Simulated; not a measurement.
# O2S2Sm2Cu2, r2SCAN: a self-consistent calculation at fixed positions

Program: an electronic-structure code (development build), plane waves with its own PAW datasets. The cell is a known structure type with other elements put in, then strained and with its atoms displaced. It was generated, and needn't be a real material.

## Input

Lengths are in Å, energies in eV and positions fractional. Keys for the starting density, mixing and convergence are left out.

```yaml
crystal:
  lattice:
    - [4.057778, 0.080217, -0.019752]
    - [0.080217, 3.941676, -0.000228]
    - [-0.042291, -0.000487, 8.145647]
  atoms:
    - { symbol: O, position: [0.740238, 0.258254, 0.007057] }
    - { symbol: O, position: [0.252956, 0.770829, 0.99662] }
    - { symbol: S, position: [0.266076, 0.285577, 0.67169] }
    - { symbol: S, position: [0.754639, 0.75479, 0.338184] }
    - { symbol: Sm, position: [0.246188, 0.239445, 0.166114] }
    - { symbol: Sm, position: [0.756002, 0.754382, 0.866514] }
    - { symbol: Cu, position: [0.751493, 0.247534, 0.491251] }
    - { symbol: Cu, position: [0.245488, 0.724802, 0.507309] }
kpoints:
  mp_grid: { grid: [5, 5, 3], shift: [0.5, 0.0, 0.5] }
magnetization:
  spin_polarized: false
scf:
  occupations: { method: fermi_dirac }
hamiltonian:
  pseudopotentials: { kind: paw }
  xc: r2scan
basis:
  ecutwfc: 500
```

## Result

- Free energy: -32728.6007 eV per cell, -4091.0751 eV per atom (its zero depends on the PAW datasets)
- Energy extrapolated to zero smearing: -32728.3617 eV per cell
- Valence electrons: 94
- k-points at the start of the run: 38
- Spin: not polarised

Electrons near each atom are the smooth valence density's integral over a sphere (radii in Å: O 0.95, S 1.32, Sm 1.40, Cu 1.40). The spheres may overlap, only waves up to 11 Å⁻¹ are summed, and the values aren't ionic charges.

| Atom | Electrons |
|---|---|
| O 1 | 5.72 |
| O 2 | 5.71 |
| S 3 | 5.45 |
| S 4 | 5.48 |
| Sm 5 | 13.62 |
| Sm 6 | 13.73 |
| Cu 7 | 18.61 |
| Cu 8 | 18.66 |

Long-wave Fourier components of the smooth valence density, as its integral over the cell times exp(-iG·r), in electrons:

| h k l | d, Å | Re | Im |
|---|---|---|---|
| 0 0 1 | 8.145 | -13.2 | -1.85 |
| 0 0 2 | 4.073 | 32.4 | 1.66 |
| 1 0 0 | 4.055 | 0.58 | -0.02 |
| 0 1 0 | 3.939 | -1.61 | -0.17 |
| 1 0 -1 | 3.645 | 7.86 | 1.79 |
| 1 0 1 | 3.616 | -8.84 | 1.17 |
| 0 1 1 | 3.547 | -8.67 | 0.37 |
| 0 1 -1 | 3.546 | 15.5 | 2.83 |
| 1 0 -2 | 2.888 | 22.2 | 3.05 |
| 1 1 0 | 2.884 | 15.9 | 2.90 |
| 1 0 2 | 2.859 | -21.7 | 3.81 |
| 0 1 2 | 2.832 | -18.6 | 3.73 |
| 0 1 -2 | 2.831 | 15.2 | 2.67 |
| 1 -1 0 | 2.771 | -16.1 | 1.08 |

This state isn't known to be the ground state.
